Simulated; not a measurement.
# YSbNi, LDA with spin-orbit coupling: a self-consistent calculation at fixed positions

Program: an electronic-structure code (development build), plane waves with its own PAW datasets. The cell is strained, with displaced atoms. It was generated, and needn't be a real material.

## Input

Lengths are in Å, energies in eV and positions fractional. Keys for the starting density, mixing and convergence are left out.

```yaml
crystal:
  lattice:
    - [-0.017753, 3.101128, 3.115975]
    - [3.069662, -0.019968, 3.11819]
    - [3.027048, 3.060729, 0.022646]
  atoms:
    - { symbol: "Y", position: [0.485382, 0.509179, 0.511087] }
    - { symbol: Sb, position: [0.992431, 0.002738, 0.974257] }
    - { symbol: Ni, position: [0.324685, 0.177292, 0.265718] }
kpoints:
  mp_grid: { grid: [5, 5, 5], shift: [0.5, 0.5, 0.0] }
magnetization:
  noncollinear: true
  spin_orbit: true
scf:
  occupations: { method: fermi_dirac, width: 0.0214 }
hamiltonian:
  pseudopotentials: { kind: paw_fr }
  xc: lda
basis:
  ecutwfc: 420
```

## Result

- Free energy: -15860.4658 eV per cell, -5286.8219 eV per atom (its zero depends on the PAW datasets)
- Energy extrapolated to zero smearing: -15860.4658 eV per cell
- Valence electrons: 44
- k-points at the start of the run: 63
- Spin: spinor wavefunctions, with every site's spin moment under 0.01 μB

Electrons near each atom are the smooth valence density's integral over a sphere (radii in Å: Y 1.40, Sb 1.40, Ni 1.38). The spheres may overlap, only waves up to 11 Å⁻¹ are summed, and the values aren't ionic charges.

| Atom | Electrons |
|---|---|
| Y 1 | 9.22 |
| Sb 2 | 13.46 |
| Ni 3 | 18.11 |

Long-wave Fourier components of the smooth valence density, as the integral over the cell of the density times exp(-iG·r), in electrons:

| h k l | d, Å | Re | Im |
|---|---|---|---|
| 0 1 0 | 3.587 | 10.4 | -13.1 |
| 1 0 0 | 3.583 | -2.88 | -13.3 |
| 1 1 1 | 3.555 | 5.28 | 16.8 |
| 0 0 1 | 3.521 | 2.25 | -12.5 |
| 1 1 0 | 3.106 | 0.76 | 0.64 |
| 1 0 1 | 3.090 | 2.73 | 9.49 |
| 0 1 1 | 3.057 | 1.38 | -4.23 |
| 2 1 1 | 2.198 | 19.1 | -4.47 |
| 1 -1 0 | 2.195 | 16.5 | -8.11 |
| 1 2 1 | 2.188 | 20.2 | 4.64 |
| 0 1 -1 | 2.183 | 19.2 | 4.82 |
| 1 0 -1 | 2.170 | 20.1 | -4.26 |
| 1 1 2 | 2.152 | 20.0 | -0.46 |
| 2 0 1 | 1.875 | 11.2 | 6.01 |

This state isn't known to be the ground state.
